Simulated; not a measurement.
# Rh3Th, PBEsol: a self-consistent calculation at fixed positions

Program: an electronic-structure code (development build), plane waves with its own PAW datasets. The cell is strained, with displaced atoms. It was generated, and needn't be a real material.

## Input

Lengths are in Å, energies in eV and positions fractional. Keys for the starting density, mixing and convergence are left out.

```yaml
crystal:
  lattice:
    - [4.075291, -0.044069, -0.025536]
    - [-0.044069, 4.062136, -0.010104]
    - [-0.025536, -0.010104, 4.267796]
  atoms:
    - { symbol: Rh, position: [0.005657, 0.511705, 0.475038], spin: 1, spin_axis: [1.0, 0.0, 0.0] }
    - { symbol: Rh, position: [0.500101, 0.008573, 0.504354], spin: 1, spin_axis: [1.0, 0.0, 0.0] }
    - { symbol: Rh, position: [0.499761, 0.481347, 0.008567], spin: 1, spin_axis: [1.0, 0.0, 0.0] }
    - { symbol: Th, position: [0.014457, 0.994831, 0.00834] }
kpoints:
  mp_grid: { grid: [5, 5, 4], shift: [0.0, 0.0, 0.0] }
magnetization:
  noncollinear: true
  spin_orbit: false
  spin_spiral: { q: [-0.282, 0.198, -0.404] }
scf:
  occupations: { method: fermi_dirac }
hamiltonian:
  pseudopotentials: { kind: paw }
  xc: pbesol
basis:
  ecutwfc: 420
```

## Result

- Free energy: -32074.9048 eV per cell, -8018.7262 eV per atom (its zero depends on the PAW datasets)
- Energy extrapolated to zero smearing: -32074.8439 eV per cell
- Valence electrons: 63
- k-points at the start of the run: 51
- Spin: spinor wavefunctions, with every site's spin moment under 0.01 μB

Electrons near each atom are the smooth valence density's integral over a sphere (radii in Å: Rh 1.40, Th 1.40). The spheres may overlap, only waves up to 11 Å⁻¹ are summed, and the values aren't ionic charges.

| Atom | Electrons |
|---|---|
| Rh 1 | 16.29 |
| Rh 2 | 16.27 |
| Rh 3 | 16.33 |
| Th 4 | 8.83 |

Long-wave Fourier components of the smooth valence density, as its integral over the cell times exp(-iG·r), in electrons:

| h k l | d, Å | Re | Im |
|---|---|---|---|
| 0 0 1 | 4.268 | -6.58 | -2.81 |
| 1 0 0 | 4.074 | -6.82 | -1.07 |
| 0 1 0 | 4.061 | -6.69 | -1.07 |
| 1 0 -1 | 2.965 | -6.63 | 1.59 |
| 0 1 -1 | 2.950 | -6.96 | -3.63 |
| 0 1 1 | 2.935 | -6.80 | 0.97 |
| 1 0 1 | 2.929 | -6.77 | -1.57 |
| 1 -1 0 | 2.908 | -6.88 | -2.62 |
| 1 1 0 | 2.846 | -6.79 | 2.68 |
| 1 -1 -1 | 2.409 | 27.7 | -1.01 |
| 1 -1 1 | 2.397 | 27.4 | 0.07 |
| 1 1 -1 | 2.381 | 27.0 | -1.01 |
| 1 1 1 | 2.354 | 26.9 | 0.05 |
| 0 0 2 | 2.134 | 22.9 | 0.92 |

This state isn't known to be the ground state.
